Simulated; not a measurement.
# La4Sn2Zn10, a composed functional: a self-consistent calculation at fixed positions

Program: an electronic-structure code (development build), plane waves with its own PAW datasets. The cell is disordered. It was generated, and needn't be a real material.

## Input

Lengths are in Å, energies in eV and positions fractional. Keys for the starting density, mixing and convergence are left out.

```yaml
crystal:
  lattice:
    - [7.248583, -0.373099, -0.255049]
    - [0.644376, 6.363482, -0.847467]
    - [-1.660092, 2.016066, 8.353924]
  atoms:
    - { symbol: La, position: [0.989285, 0.520488, 0.46839] }
    - { symbol: La, position: [0.857545, 0.788946, 0.072246] }
    - { symbol: La, position: [0.463564, 0.708125, 0.566259] }
    - { symbol: La, position: [0.512964, 0.512934, 0.205406] }
    - { symbol: Sn, position: [0.760289, 0.969039, 0.42821] }
    - { symbol: Sn, position: [0.705651, 0.262504, 0.631303] }
    - { symbol: Zn, position: [0.116599, 0.382627, 0.162578] }
    - { symbol: Zn, position: [0.261729, 0.924604, 0.09822] }
    - { symbol: Zn, position: [0.354987, 0.271511, 0.446869] }
    - { symbol: Zn, position: [0.92003, 0.217749, 0.925276] }
    - { symbol: Zn, position: [0.271922, 0.276631, 0.942239] }
    - { symbol: Zn, position: [0.831567, 0.210744, 0.194473] }
    - { symbol: Zn, position: [0.4309, 0.791481, 0.896151] }
    - { symbol: Zn, position: [0.299148, 0.102257, 0.697366] }
    - { symbol: Zn, position: [0.135061, 0.990839, 0.342036] }
    - { symbol: Zn, position: [0.869139, 0.58141, 0.775813] }
kpoints:
  mp_grid: { grid: [3, 3, 2], shift: [0.5, 0.5, 0.5] }
magnetization:
  spin_polarized: false
scf:
  occupations: { method: fermi_dirac, width: 0.0948 }
  lower_state_search: "off"
hamiltonian:
  pseudopotentials: { kind: paw }
  xc: { exchange: { slater: 0.14, rpw86: 0.86 }, correlation: lyp }
basis:
  ecutwfc: 420
```

## Result

- Free energy: -70407.0827 eV per cell, -4400.4427 eV per atom (its zero depends on the PAW datasets)
- Energy extrapolated to zero smearing: -70406.9152 eV per cell
- Valence electrons: 192
- k-points at the start of the run: 9
- Spin: not polarised

Electrons near each atom are the smooth valence density's integral over a sphere (radii in Å: La 1.40, Sn 1.40, Zn 1.40). The spheres may overlap, only waves up to 11 Å⁻¹ are summed, and the values aren't ionic charges.

| Atom | Electrons |
|---|---|
| La 1 | 8.29 |
| La 2 | 8.29 |
| La 3 | 8.30 |
| La 4 | 8.31 |
| Sn 5 | 12.39 |
| Sn 6 | 12.45 |
| Zn 7 | 11.44 |
| Zn 8 | 11.28 |
| Zn 9 | 11.46 |
| Zn 10 | 11.38 |
| Zn 11 | 11.27 |
| Zn 12 | 11.49 |
| Zn 13 | 11.28 |
| Zn 14 | 11.24 |
| Zn 15 | 11.37 |
| Zn 16 | 11.27 |

Long-wave Fourier components of the smooth valence density, as its integral over the cell times exp(-iG·r), in electrons:

| h k l | d, Å | Re | Im |
|---|---|---|---|
| 0 0 1 | 8.467 | 2.94 | -9.58 |
| 1 0 0 | 7.040 | 10.0 | -8.12 |
| 0 1 0 | 6.411 | 10.2 | -26.9 |
| 1 0 -1 | 6.194 | 18.5 | 2.63 |
| 0 1 1 | 5.372 | -4.82 | -3.75 |
| 1 1 0 | 4.929 | -7.43 | -24.4 |
| 0 1 -1 | 4.885 | -0.36 | 10.2 |
| 1 0 1 | 4.869 | 5.65 | -26.8 |
| 1 -1 0 | 4.572 | 2.16 | 2.90 |
| 1 -1 -1 | 4.467 | -15.5 | 26.4 |
| 1 1 -1 | 4.442 | -12.8 | -6.72 |
| 0 0 2 | 4.234 | 7.78 | -0.86 |
| 1 1 1 | 4.098 | 11.1 | -39.2 |
| 1 0 -2 | 4.088 | -12.3 | -12.3 |

This state isn't known to be the ground state.
